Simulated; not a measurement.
# Se2HoRb, PBE: a self-consistent calculation at fixed positions

Program: an electronic-structure code (development build), plane waves with its own PAW datasets. The cell is strained, with displaced atoms. It was generated, and needn't be a real material.

## Input

Lengths are in Å, energies in eV and positions fractional. Keys for the starting density, mixing and convergence are left out.

```yaml
crystal:
  lattice:
    - [2.033019, 3.63824, 0.018093]
    - [-2.152141, 3.707014, 0.000655]
    - [-2.079598, 1.278975, 8.143567]
  atoms:
    - { symbol: Se, position: [0.239611, 0.552353, 0.688671] }
    - { symbol: Se, position: [0.773288, 0.435289, 0.309019] }
    - { symbol: Ho, position: [0.512058, 0.977661, 0.493716] }
    - { symbol: Rb, position: [0.986459, 0.005521, 0.992702] }
kpoints:
  mp_grid: { grid: [5, 5, 3], shift: [0.0, 0.0, 0.0] }
magnetization:
  spin_polarized: false
scf:
  occupations: { method: fermi_dirac }
  lower_state_search: "off"
hamiltonian:
  pseudopotentials: { kind: paw }
  xc: pbe
basis:
  ecutwfc: 420
```

## Result

- Free energy: -25528.7543 eV per cell, -6382.1886 eV per atom (its zero depends on the PAW datasets)
- Energy extrapolated to zero smearing: -25528.4084 eV per cell
- Valence electrons: 62
- k-points at the start of the run: 38
- Spin: not polarised

Electrons near each atom are the smooth valence density's integral over a sphere (radii in Å: Se 1.40, Ho 1.40, Rb 1.40). The spheres may overlap, only waves up to 11 Å⁻¹ are summed, and the values aren't ionic charges.

| Atom | Electrons |
|---|---|
| Se 1 | 15.06 |
| Se 2 | 15.07 |
| Ho 3 | 18.87 |
| Rb 4 | 7.46 |

Long-wave Fourier components of the smooth valence density, as its integral over the cell times exp(-iG·r), in electrons:

| h k l | d, Å | Re | Im |
|---|---|---|---|
| 0 0 1 | 8.149 | -22.8 | -0.48 |
| 0 0 2 | 4.074 | 2.73 | 1.51 |
| 0 1 1 | 3.643 | -9.50 | -2.65 |
| 1 1 0 | 3.628 | -3.60 | -0.73 |
| 1 0 0 | 3.552 | -7.32 | 1.46 |
| 0 1 0 | 3.534 | -2.68 | 1.05 |
| 1 1 1 | 3.521 | -4.10 | 1.90 |
| 1 0 -1 | 3.431 | -3.35 | -0.41 |
| 0 1 2 | 3.151 | 39.0 | 4.40 |
| 1 1 -1 | 3.140 | 36.4 | 0.21 |
| 1 0 1 | 3.105 | 38.0 | -0.60 |
| 0 1 -1 | 2.950 | 5.39 | -1.23 |
| 1 1 2 | 2.943 | 1.02 | -1.22 |
| 1 0 -2 | 2.878 | 3.76 | 1.31 |

This state isn't known to be the ground state.
